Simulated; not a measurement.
# F12Br4Cs, a composed functional: a self-consistent calculation at fixed positions

Program: an electronic-structure code (development build), plane waves with its own PAW datasets. The system is an isolated atom, molecule or cluster in a periodic box.

## Input

Lengths are in Å, energies in eV and positions fractional. Keys for the starting density, mixing and convergence are left out.

```yaml
crystal:
  lattice:
    - [16.781478, 0.0, 0.0]
    - [0.0, 16.804137, 0.0]
    - [0.0, 0.0, 16.119371]
  atoms:
    - { symbol: F, position: [0.484564857, 0.479112111, 0.687355817] }
    - { symbol: F, position: [0.387530615, 0.550591905, 0.547325843] }
    - { symbol: F, position: [0.351096713, 0.395701085, 0.548769225] }
    - { symbol: F, position: [0.390337223, 0.49880931, 0.37451795] }
    - { symbol: Br, position: [0.300308927, 0.501383745, 0.57683457] }
    - { symbol: F, position: [0.625297658, 0.368978038, 0.631905311] }
    - { symbol: F, position: [0.614006655, 0.556447687, 0.653709701] }
    - { symbol: F, position: [0.539827274, 0.647414886, 0.511175412] }
    - { symbol: Br, position: [0.5113224, 0.582738103, 0.683794388] }
    - { symbol: Cs, position: [0.537323303, 0.467010899, 0.497864819] }
    - { symbol: F, position: [0.537362001, 0.397321745, 0.312644183] }
    - { symbol: F, position: [0.681637912, 0.604697814, 0.457853147] }
    - { symbol: F, position: [0.51965577, 0.580026602, 0.332732876] }
    - { symbol: F, position: [0.699691073, 0.424768767, 0.443263051] }
    - { symbol: F, position: [0.491022653, 0.299903968, 0.487824607] }
    - { symbol: Br, position: [0.632655822, 0.700096032, 0.489102582] }
    - { symbol: Br, position: [0.415265736, 0.614126577, 0.370377148] }
kpoints:
  mp_grid: { grid: [1, 1, 1], shift: [0.0, 0.0, 0.0] }
magnetization:
  spin_polarized: false
scf:
  occupations: { method: gaussian, width: 0.0821 }
  lower_state_search: "off"
hamiltonian:
  pseudopotentials: { kind: paw }
  xc: { exchange: { slater: 0.12, pbe: 0.88 }, correlation: pbe }
total_charge: 1
basis:
  ecutwfc: 420
```

## Result

- Free energy: -26342.2563 eV per cell, -1549.5445 eV per atom (its zero depends on the PAW datasets)
- Energy extrapolated to zero smearing: -26342.1341 eV per cell
- Valence electrons: 120
- k-points at the start of the run: 1
- Spin: not polarised

Electrons near each atom are the smooth valence density's integral over a sphere (radii in Å: F 0.96, Br 1.40, Cs 1.40). The spheres may overlap, only waves up to 11 Å⁻¹ are summed, and the values aren't ionic charges.

| Atom | Electrons |
|---|---|
| F 1 | 6.59 |
| F 2 | 6.67 |
| F 3 | 6.48 |
| F 4 | 6.50 |
| Br 5 | 6.25 |
| F 6 | 6.37 |
| F 7 | 6.57 |
| F 8 | 6.62 |
| Br 9 | 6.34 |
| Cs 10 | 6.68 |
| F 11 | 6.35 |
| F 12 | 6.54 |
| F 13 | 6.51 |
| F 14 | 6.37 |
| F 15 | 6.37 |
| Br 16 | 6.21 |
| Br 17 | 5.91 |

Long-wave Fourier components of the smooth valence density, as its integral over the cell times exp(-iG·r), in electrons:

| h k l | d, Å | Re | Im |
|---|---|---|---|
| 0 1 0 | 16.804 | -94.5 | 4.78 |
| 1 0 0 | 16.782 | -91.2 | 9.05 |
| 0 0 1 | 16.119 | -90.5 | 3.13 |
| 1 1 0 | 11.874 | 66.9 | -7.11 |
| 1 -1 0 | 11.874 | 75.0 | 0.75 |
| 0 1 1 | 11.633 | 71.1 | -7.70 |
| 0 1 -1 | 11.633 | 67.3 | 0.21 |
| 1 0 1 | 11.625 | 65.5 | -8.49 |
| 1 0 -1 | 11.625 | 66.5 | -5.20 |
| 1 1 1 | 9.560 | -44.7 | 5.93 |
| 1 1 -1 | 9.560 | -43.6 | 3.29 |
| 1 -1 1 | 9.560 | -53.9 | 2.90 |
| 1 -1 -1 | 9.560 | -55.4 | -4.84 |
| 0 2 0 | 8.402 | 40.9 | -7.17 |

This state isn't known to be the ground state.
